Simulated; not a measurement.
# Hg6Se8, a composed functional: a self-consistent calculation at fixed positions

Program: an electronic-structure code (development build), plane waves with its own PAW datasets. The cell is a known structure type with other elements put in, then strained and with its atoms displaced. It was generated, and needn't be a real material.

## Input

Lengths are in Å, energies in eV and positions fractional. Keys for the starting density, mixing and convergence are left out.

```yaml
crystal:
  lattice:
    - [0.058851, 4.025077, 0.088554]
    - [7.372463, -1.90984, 0.121852]
    - [-0.738973, 1.73714, -12.609391]
  atoms:
    - { symbol: Hg, position: [0.007791, 0.98172, 0.988166] }
    - { symbol: Hg, position: [0.945655, 0.482489, 0.503147] }
    - { symbol: Hg, position: [0.260157, 0.078671, 0.634257] }
    - { symbol: Hg, position: [0.769745, 0.903076, 0.373344] }
    - { symbol: Hg, position: [0.333433, 0.531977, 0.854648] }
    - { symbol: Hg, position: [0.665348, 0.489704, 0.130882] }
    - { symbol: Se, position: [0.662725, 0.303514, 0.943971] }
    - { symbol: Se, position: [0.251588, 0.658546, 0.064785] }
    - { symbol: Se, position: [0.018764, 0.820715, 0.82202] }
    - { symbol: Se, position: [0.970329, 0.162032, 0.183956] }
    - { symbol: Se, position: [0.562619, 0.805845, 0.564974] }
    - { symbol: Se, position: [0.353741, 0.203111, 0.442926] }
    - { symbol: Se, position: [0.874821, 0.380216, 0.687572] }
    - { symbol: Se, position: [0.152255, 0.624278, 0.336857] }
kpoints:
  mp_grid: { grid: [5, 3, 2], shift: [0.5, 0.0, 0.5] }
magnetization:
  spin_polarized: false
scf:
  occupations: { method: fermi_dirac, width: 0.0415 }
  lower_state_search: "off"
hamiltonian:
  pseudopotentials: { kind: paw }
  xc: { exchange: { rpw86: 0.73, pbe: 0.27 }, correlation: vwn5 }
basis:
  ecutwfc: 420
```

## Result

- Free energy: -128063.5046 eV per cell, -9147.3932 eV per atom (its zero depends on the PAW datasets)
- Energy extrapolated to zero smearing: -128063.4588 eV per cell
- Valence electrons: 248
- k-points at the start of the run: 15
- Spin: not polarised

Electrons near each atom are the smooth valence density's integral over a sphere (radii in Å: Hg 1.40, Se 1.40). The spheres may overlap, only waves up to 11 Å⁻¹ are summed, and the values aren't ionic charges.

| Atom | Electrons |
|---|---|
| Hg 1 | 18.63 |
| Hg 2 | 18.65 |
| Hg 3 | 18.51 |
| Hg 4 | 18.48 |
| Hg 5 | 18.47 |
| Hg 6 | 18.61 |
| Se 7 | 14.89 |
| Se 8 | 15.03 |
| Se 9 | 15.03 |
| Se 10 | 14.73 |
| Se 11 | 14.91 |
| Se 12 | 14.88 |
| Se 13 | 14.92 |
| Se 14 | 14.95 |

Long-wave Fourier components of the smooth valence density, as its integral over the cell times exp(-iG·r), in electrons:

| h k l | d, Å | Re | Im |
|---|---|---|---|
| 0 0 1 | 12.625 | -2.37 | 4.34 |
| 0 1 0 | 7.376 | -15.8 | 3.56 |
| 0 1 -1 | 6.610 | -17.0 | 0.85 |
| 0 0 2 | 6.312 | 33.1 | 2.65 |
| 0 1 1 | 6.153 | -9.19 | 2.92 |
| 0 1 -2 | 5.003 | 24.6 | -2.99 |
| 0 1 2 | 4.613 | -16.2 | 1.68 |
| 0 0 3 | 4.208 | -2.53 | -5.48 |
| 1 0 0 | 3.896 | 29.7 | -3.45 |
| 1 0 1 | 3.823 | 18.6 | -2.85 |
| 1 -1 0 | 3.822 | 0.84 | -6.22 |
| 1 -1 1 | 3.800 | 33.8 | -9.49 |
| 0 1 -3 | 3.792 | 27.2 | -12.5 |
| 0 2 0 | 3.688 | 22.2 | 0.28 |

This state isn't known to be the ground state.
